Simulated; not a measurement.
# F6KTl2Mo, PBE: a self-consistent calculation at fixed positions

Program: an electronic-structure code (development build), plane waves with its own PAW datasets. The cell is strained, with displaced atoms. It was generated, and needn't be a real material.

## Input

Lengths are in Å, energies in eV and positions fractional. Keys for the starting density, mixing and convergence are left out.

```yaml
crystal:
  lattice:
    - [0.063976, 4.399364, 4.415649]
    - [4.480507, -0.043276, 4.522901]
    - [4.542391, 4.568499, -0.105159]
  atoms:
    - { symbol: F, position: [0.783712, 0.222463, 0.254266] }
    - { symbol: F, position: [0.254384, 0.784663, 0.213313] }
    - { symbol: F, position: [0.236089, 0.753887, 0.798114] }
    - { symbol: F, position: [0.767428, 0.249484, 0.770187] }
    - { symbol: F, position: [0.241375, 0.236653, 0.742737] }
    - { symbol: F, position: [0.793876, 0.757343, 0.217805] }
    - { symbol: K, position: [0.500305, 0.484412, 0.470677] }
    - { symbol: Tl, position: [0.222438, 0.2044, 0.283389] }
    - { symbol: Tl, position: [0.794396, 0.731595, 0.73295] }
    - { symbol: Mo, position: [0.007908, 0.960327, 0.050863] }
kpoints:
  mp_grid: { grid: [4, 4, 4], shift: [0.5, 0.5, 0.0] }
magnetization:
  spin_polarized: false
scf:
  occupations: { method: fermi_dirac }
  lower_state_search: "off"
hamiltonian:
  pseudopotentials: { kind: paw }
  xc: pbe
basis:
  ecutwfc: 420
```

## Result

- Free energy: -34234.6109 eV per cell, -3423.4611 eV per atom (its zero depends on the PAW datasets)
- Energy extrapolated to zero smearing: -34234.4114 eV per cell
- Valence electrons: 91
- k-points at the start of the run: 32
- Spin: not polarised

Electrons near each atom are the smooth valence density's integral over a sphere (radii in Å: F 0.96, K 1.40, Tl 1.40, Mo 1.40). The spheres may overlap, only waves up to 11 Å⁻¹ are summed, and the values aren't ionic charges.

| Atom | Electrons |
|---|---|
| F 1 | 6.72 |
| F 2 | 6.78 |
| F 3 | 6.68 |
| F 4 | 6.64 |
| F 5 | 6.66 |
| F 6 | 6.74 |
| K 7 | 8.08 |
| Tl 8 | 11.09 |
| Tl 9 | 11.08 |
| Mo 10 | 12.96 |

Long-wave Fourier components of the smooth valence density, as its integral over the cell times exp(-iG·r), in electrons:

| h k l | d, Å | Re | Im |
|---|---|---|---|
| 0 0 1 | 5.327 | 5.34 | -4.45 |
| 0 1 0 | 5.230 | 8.80 | 2.13 |
| 1 1 1 | 5.165 | 5.50 | -3.81 |
| 1 0 0 | 5.067 | 12.8 | -1.12 |
| 1 1 0 | 4.518 | 11.9 | -0.87 |
| 1 0 1 | 4.500 | 10.2 | -3.03 |
| 0 1 1 | 4.478 | 11.0 | 0.54 |
| 0 1 -1 | 3.266 | 15.4 | 13.3 |
| 1 1 2 | 3.220 | 16.7 | 5.67 |
| 1 2 1 | 3.183 | 15.5 | 4.87 |
| 1 0 -1 | 3.178 | 16.2 | 1.23 |
| 1 -1 0 | 3.131 | 15.9 | -6.85 |
| 2 1 1 | 3.116 | 15.7 | 1.22 |
| 1 0 2 | 2.771 | -0.80 | -7.05 |

This state isn't known to be the ground state.
